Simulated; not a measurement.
# Se2LiMo, PBEsol with spin-orbit coupling: a self-consistent calculation at fixed positions

Program: an electronic-structure code (development build), plane waves with its own PAW datasets. The cell is a known structure type with other elements put in, at an estimated volume. It was generated, and needn't be a real material.

## Input

Lengths are in Å, energies in eV and positions fractional. Keys for the starting density, mixing and convergence are left out.

```yaml
crystal:
  lattice:
    - [3.530056, 0.0, 0.0]
    - [-1.765028, 3.057123, 0.0]
    - [0.0, 0.0, 6.410034]
  atoms:
    - { symbol: Se, position: [0.3333, 0.6667, 0.235] }
    - { symbol: Se, position: [0.6667, 0.3333, 0.765] }
    - { symbol: Li, position: [0.0, 0.0, 0.5] }
    - { symbol: Mo, position: [0.0, 0.0, 0.0] }
kpoints:
  mp_grid: { grid: [6, 6, 3], shift: [0.0, 0.0, 0.5] }
magnetization:
  noncollinear: true
  spin_orbit: true
scf:
  occupations: { method: fermi_dirac }
hamiltonian:
  pseudopotentials: { kind: paw_fr }
  xc: pbesol
basis:
  ecutwfc: 420
```

## Result

- Free energy: -15952.7545 eV per cell, -3988.1886 eV per atom (its zero depends on the PAW datasets)
- Energy extrapolated to zero smearing: -15952.6963 eV per cell
- Valence electrons: 49
- k-points at the start of the run: 34
- Spin: spinor wavefunctions, with every site's spin moment under 0.01 μB

Electrons near each atom are the smooth valence density's integral over a sphere (radii in Å: Se 1.40, Li 1.40, Mo 1.40). The spheres may overlap, only waves up to 11 Å⁻¹ are summed, and the values aren't ionic charges.

| Atom | Electrons |
|---|---|
| Se 1 | 15.28 |
| Se 2 | 15.28 |
| Li 3 | 2.80 |
| Mo 4 | 12.78 |

Long-wave Fourier components of the smooth valence density, as its integral over the cell times exp(-iG·r), in electrons:

| h k l | d, Å | Re | Im |
|---|---|---|---|
| 0 0 1 | 6.410 | 12.2 | 0.00 |
| 0 0 2 | 3.205 | -12.2 | 0.00 |
| 0 1 0 | 3.057 | -1.29 | 0.00 |
| 1 0 0 | 3.057 | -1.29 | 0.00 |
| 1 -1 0 | 3.057 | -1.31 | 0.00 |
| 0 1 1 | 2.759 | 22.0 | 0.00 |
| 0 1 -1 | 2.759 | -13.4 | 0.00 |
| 1 0 1 | 2.759 | -13.4 | 0.00 |
| 1 0 -1 | 2.759 | 22.0 | 0.00 |
| 1 -1 1 | 2.759 | 22.0 | 0.00 |
| 1 -1 -1 | 2.759 | -13.4 | 0.00 |
| 0 1 2 | 2.212 | 17.8 | 0.00 |
| 0 1 -2 | 2.212 | 12.3 | 0.00 |
| 1 0 2 | 2.212 | 12.3 | 0.00 |

This state isn't known to be the ground state.
